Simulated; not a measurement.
# Ta2Se4Sn2, PBE: a self-consistent calculation at fixed positions

Program: an electronic-structure code (development build), plane waves with its own PAW datasets. The cell is a known structure type with other elements put in, at an estimated volume. It was generated, and needn't be a real material.

## Input

Lengths are in Å, energies in eV and positions fractional. Keys for the starting density, mixing and convergence are left out.

```yaml
crystal:
  lattice:
    - [1.709661, 2.961219, 0.0]
    - [-1.709661, 2.961219, 0.0]
    - [0.0, 0.0, 18.04009]
  atoms:
    - { symbol: Ta, position: [0.3333, 0.3334, 0.25] }
    - { symbol: Ta, position: [0.6666, 0.6667, 0.75] }
    - { symbol: Se, position: [0.0, 0.0, 0.16] }
    - { symbol: Se, position: [0.0, 0.0, 0.66] }
    - { symbol: Se, position: [0.0, 0.0, 0.34] }
    - { symbol: Se, position: [0.0, 0.0, 0.84] }
    - { symbol: Sn, position: [0.0, 0.0, 0.0] }
    - { symbol: Sn, position: [0.0, 0.0, 0.5] }
kpoints:
  mp_grid: { grid: [6, 6, 1], shift: [0.0, 0.0, 0.5] }
magnetization:
  spin_polarized: false
scf:
  occupations: { method: gaussian, width: 0.0454 }
  lower_state_search: "off"
hamiltonian:
  pseudopotentials: { kind: paw }
  xc: pbe
basis:
  ecutwfc: 420
```

## Result

- Free energy: -53794.1177 eV per cell, -6724.2647 eV per atom (its zero depends on the PAW datasets)
- Energy extrapolated to zero smearing: -53794.1092 eV per cell
- Valence electrons: 118
- k-points at the start of the run: 13
- Spin: not polarised

Electrons near each atom are the smooth valence density's integral over a sphere (radii in Å: Ta 1.40, Se 1.40, Sn 1.40). The spheres may overlap, only waves up to 11 Å⁻¹ are summed, and the values aren't ionic charges.

| Atom | Electrons |
|---|---|
| Ta 1 | 11.41 |
| Ta 2 | 11.41 |
| Se 3 | 15.28 |
| Se 4 | 15.28 |
| Se 5 | 15.28 |
| Se 6 | 15.28 |
| Sn 7 | 12.06 |
| Sn 8 | 12.06 |

Long-wave Fourier components of the smooth valence density, as the integral over the cell of the density times exp(-iG·r), in electrons:

| h k l | d, Å | Re | Im |
|---|---|---|---|
| 0 0 2 | 9.020 | -23.8 | 0.00 |
| 0 0 4 | 4.510 | 6.13 | 0.00 |
| 0 0 6 | 3.007 | 45.6 | 0.00 |
| 0 1 0 | 2.961 | 52.7 | 0.00 |
| 1 0 0 | 2.961 | 52.7 | 0.00 |
| 1 1 0 | 2.961 | 52.7 | 0.00 |
| 0 1 1 | 2.922 | -11.0 | 0.00 |
| 0 1 -1 | 2.922 | 11.0 | 0.00 |
| 1 0 1 | 2.922 | -11.0 | 0.00 |
| 1 0 -1 | 2.922 | 11.0 | 0.00 |
| 1 1 1 | 2.922 | 11.0 | 0.00 |
| 1 1 -1 | 2.922 | -11.0 | 0.00 |
| 0 1 2 | 2.813 | 3.58 | 0.00 |
| 0 1 -2 | 2.813 | 3.58 | 0.00 |

This state isn't known to be the ground state.
